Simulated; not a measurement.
# AgSnNa2S4, a composed functional: a self-consistent calculation at fixed positions

Program: an electronic-structure code (development build), plane waves with its own PAW datasets. The cell is a known structure type with other elements put in, at an estimated volume. It was generated, and needn't be a real material.

## Input

Lengths are in Å, energies in eV and positions fractional. Keys for the starting density, mixing and convergence are left out.

```yaml
crystal:
  lattice:
    - [4.631662, 4.701022, 0.0]
    - [4.631662, -4.701022, 0.0]
    - [4.638747, 0.0, -4.666362]
  atoms:
    - { symbol: Ag, position: [0.0054, 0.9946, 0.5] }
    - { symbol: Sn, position: [0.25505, 0.74495, 0.0] }
    - { symbol: Na, position: [0.7966, 0.2034, 0.0] }
    - { symbol: Na, position: [0.5373, 0.4627, 0.5] }
    - { symbol: S, position: [0.6156, 0.8502, 0.9741] }
    - { symbol: S, position: [0.1498, 0.3844, 0.0259] }
    - { symbol: S, position: [0.3335, 0.0803, 0.5618] }
    - { symbol: S, position: [0.9197, 0.6665, 0.4382] }
kpoints:
  mp_grid: { grid: [4, 4, 4], shift: [0.0, 0.0, 0.0] }
magnetization:
  spin_polarized: false
scf:
  occupations: { method: fermi_dirac }
  lower_state_search: "off"
hamiltonian:
  pseudopotentials: { kind: paw }
  xc: { exchange: pbe, correlation: pbe }
basis:
  ecutwfc: 420
```

## Result

- Free energy: -20200.1953 eV per cell, -2525.0244 eV per atom (its zero depends on the PAW datasets)
- Energy extrapolated to zero smearing: -20200.1146 eV per cell
- Valence electrons: 75
- k-points at the start of the run: 24
- Spin: not polarised

Electrons near each atom are the smooth valence density's integral over a sphere (radii in Å: Ag 1.40, Sn 1.40, Na 1.40, S 1.32). The spheres may overlap, only waves up to 11 Å⁻¹ are summed, and the values aren't ionic charges.

| Atom | Electrons |
|---|---|
| Ag 1 | 18.06 |
| Sn 2 | 12.47 |
| Na 3 | 8.21 |
| Na 4 | 8.35 |
| S 5 | 5.34 |
| S 6 | 5.34 |
| S 7 | 5.34 |
| S 8 | 5.34 |

Long-wave Fourier components of the smooth valence density, as its integral over the cell times exp(-iG·r), in electrons:

| h k l | d, Å | Re | Im |
|---|---|---|---|
| 0 1 1 | 5.391 | -7.94 | 7.55 |
| 1 0 1 | 5.391 | -7.94 | -7.55 |
| 0 1 0 | 5.385 | 11.7 | 5.00 |
| 1 0 0 | 5.385 | 11.7 | -5.00 |
| 1 -1 0 | 4.701 | 6.17 | 0.33 |
| 0 0 1 | 4.666 | -4.66 | 0.00 |
| 1 1 1 | 4.632 | -4.70 | 0.00 |
| 1 -1 1 | 3.312 | -33.3 | 20.2 |
| 1 -1 -1 | 3.312 | -33.3 | 20.2 |
| 0 2 1 | 3.299 | -34.6 | 3.42 |
| 2 0 1 | 3.299 | -34.6 | -3.42 |
| 1 1 2 | 3.290 | 24.6 | 0.00 |
| 1 1 0 | 3.285 | 24.6 | 0.00 |
| 1 -2 -1 | 2.829 | -10.9 | -0.97 |

This state isn't known to be the ground state.
